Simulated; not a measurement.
# Ba4Cr4S8, PBE +U: a self-consistent calculation at fixed positions

Program: an electronic-structure code (development build), plane waves with its own PAW datasets. The cell matches entry 4321901 of the Crystallography Open Database, at 1.028 times its volume per atom.

## Input

Lengths are in Å, energies in eV and positions fractional. Keys for the starting density, mixing and convergence are left out.

```yaml
crystal:
  lattice:
    - [4.29929247, 0.0, 0.0]
    - [0.0, 9.6758803, 0.0]
    - [0.0, 0.0, 9.52865531]
  symmetry: { detect: false, time_reversal: true }
  atoms:
    - { symbol: Ba, position: [0.25, 0.375, 0.32245] }
    - { symbol: Ba, position: [0.25, 0.875, 0.32245] }
    - { symbol: Ba, position: [0.75, 0.125, 0.67755] }
    - { symbol: Ba, position: [0.75, 0.625, 0.67755] }
    - { symbol: Cr, position: [0.75, 0.125, 0.0906], spin: 3.0 }
    - { symbol: Cr, position: [0.75, 0.625, 0.0906], spin: 3.0 }
    - { symbol: Cr, position: [0.25, 0.375, 0.9094], spin: 3.0 }
    - { symbol: Cr, position: [0.25, 0.875, 0.9094], spin: 3.0 }
    - { symbol: S, position: [0.75, 0.375, 0.0557] }
    - { symbol: S, position: [0.75, 0.875, 0.0557] }
    - { symbol: S, position: [0.25, 0.125, 0.9443] }
    - { symbol: S, position: [0.25, 0.625, 0.9443] }
    - { symbol: S, position: [0.75, 0.125, 0.3473] }
    - { symbol: S, position: [0.75, 0.625, 0.3473] }
    - { symbol: S, position: [0.25, 0.375, 0.6527] }
    - { symbol: S, position: [0.25, 0.875, 0.6527] }
kpoints:
  mp_grid: { grid: [4, 2, 2], shift: [0.5, 0.0, 0.0] }
magnetization:
  spin_polarized: true
scf:
  occupations: { method: fermi_dirac }
  lower_state_search: standard
hamiltonian:
  pseudopotentials: { kind: paw }
  xc: pbe
  hubbard:
    projectors: all-electron-ortho-atomic
    sites: [{ species: Cr, l: d, u_eff: 3.65 }]
basis:
  ecutwfc: 420
```

## Result

- Free energy: -44540.5182 eV per cell, -2783.7824 eV per atom (its zero depends on the PAW datasets)
- Energy extrapolated to zero smearing: -44540.5157 eV per cell
- Valence electrons: 144
- k-points at the start of the run: 8
- Spin: collinear
- Total spin moment of the cell: about 0.0 μB

Electrons near each atom are the smooth valence density's integral over a sphere (radii in Å: Ba 1.40, Cr 1.40, S 1.32). The spheres may overlap, only waves up to 11 Å⁻¹ are summed, and the values aren't ionic charges. The spin moments are the program's own, from other spheres that don't overlap.

| Atom | Electrons | Spin moment, μB |
|---|---|---|
| Ba 1 | 7.35 | 0.00 |
| Ba 2 | 7.35 | 0.00 |
| Ba 3 | 7.35 | 0.00 |
| Ba 4 | 7.35 | 0.00 |
| Cr 5 | 13.11 | -3.43 |
| Cr 6 | 13.11 | 3.43 |
| Cr 7 | 13.11 | 3.43 |
| Cr 8 | 13.11 | -3.43 |
| S 9 | 5.47 | -0.03 |
| S 10 | 5.47 | 0.03 |
| S 11 | 5.47 | 0.03 |
| S 12 | 5.47 | -0.03 |
| S 13 | 5.36 | 0.02 |
| S 14 | 5.36 | -0.02 |
| S 15 | 5.36 | -0.02 |
| S 16 | 5.36 | 0.02 |

Long-wave Fourier components of the smooth valence density, as its integral over the cell times exp(-iG·r), in electrons:

| h k l | d, Å | Re | Im |
|---|---|---|---|
| 0 0 1 | 9.529 | 37.4 | 0.00 |
| 0 0 2 | 4.764 | 11.6 | 0.00 |
| 0 2 1 | 4.314 | -12.1 | 0.00 |
| 0 2 -1 | 4.314 | 12.2 | 0.00 |
| 1 0 1 | 3.919 | 22.9 | 0.00 |
| 1 0 -1 | 3.919 | -22.9 | 0.00 |
| 0 2 2 | 3.395 | -29.0 | 0.00 |
| 0 2 -2 | 3.395 | 29.0 | 0.00 |
| 1 2 0 | 3.214 | 54.5 | 0.00 |
| 1 -2 0 | 3.214 | -54.5 | 0.00 |
| 1 0 2 | 3.192 | 43.8 | 0.00 |
| 1 0 -2 | 3.192 | -43.8 | 0.00 |
| 0 0 3 | 3.176 | 26.9 | 0.00 |
| 1 2 1 | 3.045 | 8.95 | 0.00 |

This state isn't known to be the ground state.
